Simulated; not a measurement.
# S6Sb2Au2, BLYP: a self-consistent calculation at fixed positions

Program: an electronic-structure code (development build), plane waves with its own PAW datasets. The cell is a known structure type with other elements put in, at an estimated volume. It was generated, and needn't be a real material.

## Input

Lengths are in Å, energies in eV and positions fractional. Keys for the starting density, mixing and convergence are left out.

```yaml
crystal:
  lattice:
    - [0.0, 6.98892, 0.0]
    - [4.021773, -3.49446, 4.572916]
    - [4.021773, 3.49446, -4.572916]
  atoms:
    - { symbol: S, position: [0.5, 0.3051, 0.3051] }
    - { symbol: S, position: [0.5, 0.6949, 0.6949] }
    - { symbol: Sb, position: [0.3372, 0.3372, 0.6628] }
    - { symbol: Sb, position: [0.6628, 0.6628, 0.3372] }
    - { symbol: Au, position: [0.0, 0.7351, 0.7351] }
    - { symbol: Au, position: [0.0, 0.2649, 0.2649] }
    - { symbol: S, position: [0.4647, 0.222, 0.778] }
    - { symbol: S, position: [0.9793, 0.222, 0.778] }
    - { symbol: S, position: [0.5353, 0.778, 0.222] }
    - { symbol: S, position: [0.0207, 0.778, 0.222] }
kpoints:
  mp_grid: { grid: [3, 3, 3], shift: [0.0, 0.5, 0.5] }
magnetization:
  spin_polarized: false
scf:
  occupations: { method: fermi_dirac }
  lower_state_search: "off"
hamiltonian:
  pseudopotentials: { kind: paw }
  xc: blyp
basis:
  ecutwfc: 420
```

## Result

- Free energy: -44780.7450 eV per cell, -4478.0745 eV per atom (its zero depends on the PAW datasets)
- Energy extrapolated to zero smearing: -44780.6924 eV per cell
- Valence electrons: 104
- k-points at the start of the run: 8
- Spin: not polarised

Electrons near each atom are the smooth valence density's integral over a sphere (radii in Å: S 1.32, Sb 1.40, Au 1.40). The spheres may overlap, only waves up to 11 Å⁻¹ are summed, and the values aren't ionic charges.

| Atom | Electrons |
|---|---|
| S 1 | 5.79 |
| S 2 | 5.79 |
| Sb 3 | 14.50 |
| Sb 4 | 14.50 |
| Au 5 | 17.46 |
| Au 6 | 17.46 |
| S 7 | 5.62 |
| S 8 | 5.62 |
| S 9 | 5.62 |
| S 10 | 5.62 |

Long-wave Fourier components of the smooth valence density, as its integral over the cell times exp(-iG·r), in electrons:

| h k l | d, Å | Re | Im |
|---|---|---|---|
| 0 0 1 | 6.040 | -16.2 | 0.00 |
| 0 1 0 | 6.040 | -16.2 | 0.00 |
| 1 0 0 | 5.553 | 10.5 | 0.00 |
| 1 -1 1 | 5.553 | 10.5 | 0.00 |
| 1 0 1 | 5.276 | 25.2 | 0.00 |
| 1 -1 0 | 5.276 | 25.2 | 0.00 |
| 0 1 -1 | 4.573 | 12.5 | 0.00 |
| 0 1 1 | 4.022 | 2.81 | 0.00 |
| 2 -1 1 | 3.494 | 39.0 | 0.00 |
| 1 0 -1 | 3.455 | -9.70 | 0.00 |
| 1 1 0 | 3.455 | -9.70 | 0.00 |
| 1 -2 1 | 3.455 | -9.70 | 0.00 |
| 1 -1 2 | 3.455 | -9.70 | 0.00 |
| 1 0 2 | 3.257 | -29.7 | 0.00 |

This state isn't known to be the ground state.
